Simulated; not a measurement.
# F6LiHoRb2, PBE: a self-consistent calculation at fixed positions

Program: an electronic-structure code (development build), plane waves with its own PAW datasets. The cell is a known structure type with other elements put in, at an estimated volume. It was generated, and needn't be a real material.

## Input

Lengths are in Å, energies in eV and positions fractional. Keys for the starting density, mixing and convergence are left out.

```yaml
crystal:
  lattice:
    - [0.0, 4.30556967, 4.30556967]
    - [4.30556967, 0.0, 4.30556967]
    - [4.30556967, 4.30556967, 0.0]
  atoms:
    - { symbol: F, position: [0.756, 0.244, 0.244] }
    - { symbol: F, position: [0.244, 0.756, 0.244] }
    - { symbol: F, position: [0.244, 0.756, 0.756] }
    - { symbol: F, position: [0.756, 0.244, 0.756] }
    - { symbol: F, position: [0.244, 0.244, 0.756] }
    - { symbol: F, position: [0.756, 0.756, 0.244] }
    - { symbol: Li, position: [0.5, 0.5, 0.5] }
    - { symbol: Ho, position: [0.0, 0.0, 0.0] }
    - { symbol: Rb, position: [0.25, 0.25, 0.25] }
    - { symbol: Rb, position: [0.75, 0.75, 0.75] }
kpoints:
  mp_grid: { grid: [4, 4, 4], shift: [0.0, 0.0, 0.0] }
magnetization:
  spin_polarized: true
scf:
  occupations: { method: fermi_dirac }
hamiltonian:
  pseudopotentials: { kind: paw }
  xc: pbe
basis:
  ecutwfc: 420
```

## Result

- Free energy: -22924.5346 eV per cell, -2292.4535 eV per atom (its zero depends on the PAW datasets)
- Energy extrapolated to zero smearing: -22924.5310 eV per cell
- Valence electrons: 84
- k-points at the start of the run: 8
- Spin: collinear
- Total spin moment of the cell: about 4.0 μB

Electrons near each atom are the smooth valence density's integral over a sphere (radii in Å: F 0.96, Li 1.40, Ho 1.40, Rb 1.40). The spheres may overlap, only waves up to 11 Å⁻¹ are summed, and the values aren't ionic charges. The spin moments are the program's own, from other spheres that don't overlap.

| Atom | Electrons | Spin moment, μB |
|---|---|---|
| F 1 | 6.73 | 0.01 |
| F 2 | 6.73 | 0.01 |
| F 3 | 6.73 | 0.01 |
| F 4 | 6.73 | 0.01 |
| F 5 | 6.73 | 0.01 |
| F 6 | 6.73 | 0.01 |
| Li 7 | 2.70 | 0.00 |
| Ho 8 | 19.35 | 3.85 |
| Rb 9 | 7.48 | 0.00 |
| Rb 10 | 7.48 | 0.00 |

Long-wave Fourier components of the smooth valence density, as its integral over the cell times exp(-iG·r), in electrons:

| h k l | d, Å | Re | Im |
|---|---|---|---|
| 0 0 1 | 4.972 | 16.4 | 0.00 |
| 0 1 0 | 4.972 | 16.4 | 0.00 |
| 1 0 0 | 4.972 | 16.4 | 0.00 |
| 1 1 1 | 4.972 | 16.4 | 0.00 |
| 0 1 1 | 4.306 | 19.4 | 0.00 |
| 1 0 1 | 4.306 | 19.4 | 0.00 |
| 1 1 0 | 4.306 | 19.4 | 0.00 |
| 0 1 -1 | 3.045 | 12.9 | 0.00 |
| 1 0 -1 | 3.045 | 12.9 | 0.00 |
| 1 1 2 | 3.045 | 12.9 | 0.00 |
| 1 2 1 | 3.045 | 12.9 | 0.00 |
| 1 -1 0 | 3.045 | 12.9 | 0.00 |
| 2 1 1 | 3.045 | 12.9 | 0.00 |
| 0 1 2 | 2.596 | 10.1 | 0.00 |

This state isn't known to be the ground state. An open f shell has many self-consistent states, and a run often ends in a higher one.
